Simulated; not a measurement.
# Ir2O6, PBE: a self-consistent calculation at fixed positions

Program: an electronic-structure code (development build), plane waves with its own PAW datasets. The cell is a known structure type with other elements put in, at an estimated volume. It was generated, and needn't be a real material.

## Input

Lengths are in Å, energies in eV and positions fractional. Keys for the starting density, mixing and convergence are left out.

```yaml
crystal:
  lattice:
    - [4.202066, 0.0, 0.0]
    - [0.0, 4.202066, 0.0]
    - [0.0, 0.0, 4.202066]
  atoms:
    - { symbol: Ir, position: [0.0, 0.0, 0.0] }
    - { symbol: Ir, position: [0.5, 0.5, 0.5] }
    - { symbol: O, position: [0.25, 0.0, 0.5] }
    - { symbol: O, position: [0.5, 0.75, 0.0] }
    - { symbol: O, position: [0.75, 0.0, 0.5] }
    - { symbol: O, position: [0.5, 0.25, 0.0] }
    - { symbol: O, position: [0.0, 0.5, 0.75] }
    - { symbol: O, position: [0.0, 0.5, 0.25] }
kpoints:
  mp_grid: { grid: [4, 4, 4], shift: [0.0, 0.0, 0.0] }
magnetization:
  spin_polarized: false
scf:
  occupations: { method: gaussian, width: 0.2728 }
  lower_state_search: "off"
hamiltonian:
  pseudopotentials: { kind: paw }
  xc: pbe
total_charge: 1
basis:
  ecutwfc: 420
```

## Result

- Free energy: -27267.2583 eV per cell, -3408.4073 eV per atom (its zero depends on the PAW datasets)
- Energy extrapolated to zero smearing: -27267.1155 eV per cell
- Valence electrons: 69
- k-points at the start of the run: 10
- Spin: not polarised

Electrons near each atom are the smooth valence density's integral over a sphere (radii in Å: Ir 1.40, O 0.95). The spheres may overlap, only waves up to 11 Å⁻¹ are summed, and the values aren't ionic charges.

| Atom | Electrons |
|---|---|
| Ir 1 | 15.22 |
| Ir 2 | 15.22 |
| O 3 | 5.34 |
| O 4 | 5.34 |
| O 5 | 5.34 |
| O 6 | 5.34 |
| O 7 | 5.34 |
| O 8 | 5.34 |

Long-wave Fourier components of the smooth valence density, as its integral over the cell times exp(-iG·r), in electrons:

| h k l | d, Å | Re | Im |
|---|---|---|---|
| 0 1 1 | 2.971 | 10.7 | 0.00 |
| 0 1 -1 | 2.971 | 10.7 | 0.00 |
| 1 0 1 | 2.971 | 10.7 | 0.00 |
| 1 0 -1 | 2.971 | 10.7 | 0.00 |
| 1 1 0 | 2.971 | 10.7 | 0.00 |
| 1 -1 0 | 2.971 | 10.7 | 0.00 |
| 0 0 2 | 2.101 | 18.3 | 0.00 |
| 0 2 0 | 2.101 | 18.3 | 0.00 |
| 2 0 0 | 2.101 | 18.3 | 0.00 |
| 0 1 2 | 1.879 | 10.6 | 0.00 |
| 0 1 -2 | 1.879 | 10.6 | 0.00 |
| 0 2 1 | 1.879 | -10.6 | 0.00 |
| 0 2 -1 | 1.879 | -10.6 | 0.00 |
| 1 0 2 | 1.879 | -10.6 | 0.00 |

This state isn't known to be the ground state.
